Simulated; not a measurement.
# Br2Ca4O8, r2SCAN: a self-consistent calculation at fixed positions

Program: an electronic-structure code (development build), plane waves with its own PAW datasets. The cell is a known structure type with other elements put in, at an estimated volume. It was generated, and needn't be a real material.

## Input

Lengths are in Å, energies in eV and positions fractional. Keys for the starting density, mixing and convergence are left out.

```yaml
crystal:
  lattice:
    - [5.901527, 0.0, 0.0]
    - [0.0, 9.882427, 0.0]
    - [0.0, 0.0, 3.415236]
  atoms:
    - { symbol: Br, position: [0.0, 0.0, 0.0] }
    - { symbol: Br, position: [0.5, 0.5, 0.0] }
    - { symbol: Ca, position: [0.073, 0.3175, 0.5] }
    - { symbol: Ca, position: [0.927, 0.6825, 0.5] }
    - { symbol: Ca, position: [0.573, 0.1825, 0.5] }
    - { symbol: Ca, position: [0.427, 0.8175, 0.5] }
    - { symbol: O, position: [0.2379, 0.0492, 0.5] }
    - { symbol: O, position: [0.7621, 0.9508, 0.5] }
    - { symbol: O, position: [0.7379, 0.4508, 0.5] }
    - { symbol: O, position: [0.2621, 0.5492, 0.5] }
    - { symbol: O, position: [0.3611, 0.3009, 0.0] }
    - { symbol: O, position: [0.6389, 0.6991, 0.0] }
    - { symbol: O, position: [0.8611, 0.1991, 0.0] }
    - { symbol: O, position: [0.1389, 0.8009, 0.0] }
kpoints:
  mp_grid: { grid: [3, 2, 5], shift: [0.0, 0.5, 0.0] }
magnetization:
  spin_polarized: false
scf:
  occupations: { method: fermi_dirac }
  lower_state_search: "off"
hamiltonian:
  pseudopotentials: { kind: paw }
  xc: r2scan
basis:
  ecutwfc: 500
```

## Result

- Free energy: -17421.2401 eV per cell, -1244.3743 eV per atom (its zero depends on the PAW datasets)
- Energy extrapolated to zero smearing: -17421.1585 eV per cell
- Valence electrons: 102
- k-points at the start of the run: 6
- Spin: not polarised

Electrons near each atom are the smooth valence density's integral over a sphere (radii in Å: Br 1.40, Ca 1.40, O 0.95). The spheres may overlap, only waves up to 11 Å⁻¹ are summed, and the values aren't ionic charges.

| Atom | Electrons |
|---|---|
| Br 1 | 5.90 |
| Br 2 | 5.90 |
| Ca 3 | 8.52 |
| Ca 4 | 8.52 |
| Ca 5 | 8.52 |
| Ca 6 | 8.52 |
| O 7 | 5.52 |
| O 8 | 5.52 |
| O 9 | 5.52 |
| O 10 | 5.52 |
| O 11 | 5.62 |
| O 12 | 5.62 |
| O 13 | 5.62 |
| O 14 | 5.62 |

Long-wave Fourier components of the smooth valence density, as its integral over the cell times exp(-iG·r), in electrons:

| h k l | d, Å | Re | Im |
|---|---|---|---|
| 1 1 0 | 5.067 | 4.35 | 0.00 |
| 1 -1 0 | 5.067 | 4.35 | 0.00 |
| 0 2 0 | 4.941 | -10.8 | 0.00 |
| 1 2 0 | 3.789 | 6.43 | 0.00 |
| 1 -2 0 | 3.789 | -6.43 | 0.00 |
| 0 0 1 | 3.415 | -18.4 | 0.00 |
| 2 0 0 | 2.951 | -2.52 | 0.00 |
| 1 3 0 | 2.876 | 14.9 | 0.00 |
| 1 -3 0 | 2.876 | 14.9 | 0.00 |
| 1 1 1 | 2.832 | 15.0 | 0.00 |
| 1 1 -1 | 2.832 | 15.0 | 0.00 |
| 1 -1 1 | 2.832 | 15.0 | 0.00 |
| 1 -1 -1 | 2.832 | 15.0 | 0.00 |
| 2 1 0 | 2.827 | -0.13 | 0.00 |

This state isn't known to be the ground state.
